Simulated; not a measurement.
# Hg8Cd2Tm2, a composed functional: a self-consistent calculation at fixed positions

Program: an electronic-structure code (development build), plane waves with its own PAW datasets. The cell is a slab in vacuum. It was generated, and needn't be a real material.

## Input

Lengths are in Å, energies in eV and positions fractional. Keys for the starting density, mixing and convergence are left out.

```yaml
crystal:
  lattice:
    - [5.879465, 0.0, 0.0]
    - [2.936937, -5.080087, 0.0]
    - [0.0, 0.0, 24.89642693]
  atoms:
    - { symbol: Hg, position: [0.438938, 0.441847, 0.34783378] }
    - { symbol: Hg, position: [0.768254, 0.783453, 0.53703115] }
    - { symbol: Hg, position: [0.59814, 0.617536, 0.4422538] }
    - { symbol: Hg, position: [0.937985, 0.946512, 0.63588627] }
    - { symbol: Hg, position: [0.9383, 0.441845, 0.34141445] }
    - { symbol: Hg, position: [0.273939, 0.762665, 0.53734644] }
    - { symbol: Hg, position: [0.432879, 0.939359, 0.34419322] }
    - { symbol: Hg, position: [0.760857, 0.275203, 0.53928275] }
    - { symbol: Cd, position: [0.259938, 0.272054, 0.4660318] }
    - { symbol: Cd, position: [0.601204, 0.612629, 0.65858555] }
    - { symbol: Tm, position: [0.935876, 0.948333, 0.41725416] }
    - { symbol: Tm, position: [0.275058, 0.270181, 0.61026361] }
kpoints:
  mp_grid: { grid: [4, 4, 1], shift: [0.0, 0.0, 0.0] }
magnetization:
  spin_polarized: false
scf:
  occupations: { method: fermi_dirac }
  lower_state_search: standard
hamiltonian:
  pseudopotentials: { kind: paw }
  xc: { exchange: r2scan, correlation: pbe }
efield:
  axis: 3
  dipole_correction: true
  amplitude: 0.008
basis:
  ecutwfc: 500
```

## Result

- Free energy: -152982.7447 eV per cell, -12748.5621 eV per atom (its zero depends on the PAW datasets)
- Energy extrapolated to zero smearing: -152982.3871 eV per cell
- Valence electrons: 246
- k-points at the start of the run: 10
- Spin: not polarised

Electrons near each atom are the smooth valence density's integral over a sphere (radii in Å: Hg 1.40, Cd 1.40, Tm 1.40). The spheres may overlap, only waves up to 11 Å⁻¹ are summed, and the values aren't ionic charges.

| Atom | Electrons |
|---|---|
| Hg 1 | 18.60 |
| Hg 2 | 18.65 |
| Hg 3 | 18.65 |
| Hg 4 | 18.54 |
| Hg 5 | 18.58 |
| Hg 6 | 18.65 |
| Hg 7 | 18.59 |
| Hg 8 | 18.65 |
| Cd 9 | 18.60 |
| Cd 10 | 18.57 |
| Tm 11 | 20.75 |
| Tm 12 | 20.74 |

Long-wave Fourier components of the smooth valence density, as its integral over the cell times exp(-iG·r), in electrons:

| h k l | d, Å | Re | Im |
|---|---|---|---|
| 0 0 1 | 24.896 | -190 | -11.7 |
| 0 0 2 | 12.448 | 66.9 | 8.53 |
| 0 0 3 | 8.299 | 33.1 | 7.63 |
| 0 0 4 | 6.224 | -51.6 | -20.3 |
| 1 0 0 | 5.090 | -12.8 | 7.56 |
| 1 1 0 | 5.088 | 4.30 | -14.4 |
| 0 1 0 | 5.080 | -9.38 | 8.69 |
| 1 0 1 | 4.987 | -0.65 | 0.63 |
| 1 0 -1 | 4.987 | 13.3 | -12.9 |
| 1 1 1 | 4.985 | -11.8 | 16.5 |
| 1 1 -1 | 4.985 | 0.46 | -3.06 |
| 0 0 5 | 4.979 | 6.42 | 16.6 |
| 0 1 1 | 4.978 | -2.97 | 1.53 |
| 0 1 -1 | 4.978 | 9.11 | -15.5 |

This state isn't known to be the ground state.
